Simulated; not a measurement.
# O3TiNd, B3LYP: a self-consistent calculation at fixed positions

Program: an electronic-structure code (development build), plane waves with its own PAW datasets. The cell is a known structure type with other elements put in, at an estimated volume. It was generated, and needn't be a real material.

## Input

Lengths are in Å, energies in eV and positions fractional. Keys for the starting density, mixing and convergence are left out.

```yaml
crystal:
  lattice:
    - [3.794115, 0.0, 0.0]
    - [0.0, 3.794115, 0.0]
    - [0.0, 0.0, 3.794115]
  atoms:
    - { symbol: O, position: [0.5, 0.5, 0.0] }
    - { symbol: O, position: [0.0, 0.5, 0.5] }
    - { symbol: O, position: [0.5, 0.0, 0.5] }
    - { symbol: Ti, position: [0.5, 0.5, 0.5], spin: 1.0 }
    - { symbol: Nd, position: [0.0, 0.0, 0.0], spin: -3.0 }
kpoints:
  mp_grid: { grid: [3, 3, 3], shift: [0, 0, 0] }
magnetization:
  spin_polarized: true
scf:
  occupations: { method: fermi_dirac }
hamiltonian:
  pseudopotentials: { kind: paw }
  xc: b3lyp
basis:
  ecutwfc: 420
```

## Result

The hybrid ran on the mesh above. Its free energy and density were then corrected to a 5×5×5 mesh, by adding the change that a BLYP run showed between the two meshes.

- Free energy: -11567.2494 eV per cell, -2313.4499 eV per atom (its zero depends on the PAW datasets)
- Valence electrons: 44
- Spin: collinear
- Total spin moment of the cell: about -3.6 μB

Electrons near each atom are the smooth valence density's integral over a sphere (radii in Å: O 0.95, Ti 1.40, Nd 1.40). The spheres may overlap, only waves up to 11 Å⁻¹ are summed, and the values aren't ionic charges. The spin moments are the program's own, from other spheres that don't overlap.

| Atom | Electrons | Spin moment, μB |
|---|---|---|
| O 1 | 5.87 | 0.00 |
| O 2 | 5.87 | 0.00 |
| O 3 | 5.87 | 0.00 |
| Ti 4 | 12.75 | 0.05 |
| Nd 5 | 11.53 | -3.31 |

Long-wave Fourier components of the smooth valence density, as the integral over the cell of the density times exp(-iG·r), in electrons:

| h k l | d, Å | Re | Im |
|---|---|---|---|
| 0 0 1 | 3.794 | -5.13 | 0.00 |
| 0 1 0 | 3.794 | -5.13 | 0.00 |
| 1 0 0 | 3.794 | -5.13 | 0.00 |
| 0 1 1 | 2.683 | 8.10 | 0.00 |
| 0 1 -1 | 2.683 | 8.09 | 0.00 |
| 1 0 1 | 2.683 | 8.10 | 0.00 |
| 1 0 -1 | 2.683 | 8.10 | 0.00 |
| 1 1 0 | 2.683 | 8.10 | 0.00 |
| 1 -1 0 | 2.683 | 8.10 | 0.00 |
| 1 1 1 | 2.191 | 9.12 | 0.00 |
| 1 1 -1 | 2.191 | 9.12 | 0.00 |
| 1 -1 1 | 2.191 | 9.11 | 0.00 |
| 1 -1 -1 | 2.191 | 9.11 | 0.00 |
| 0 0 2 | 1.897 | 15.8 | 0.00 |

This state isn't known to be the ground state. The atoms' spin moments are those before the correction to the finer mesh. A hybrid can settle in a wrong state on a partly filled d or f shell, so these values are doubtful.
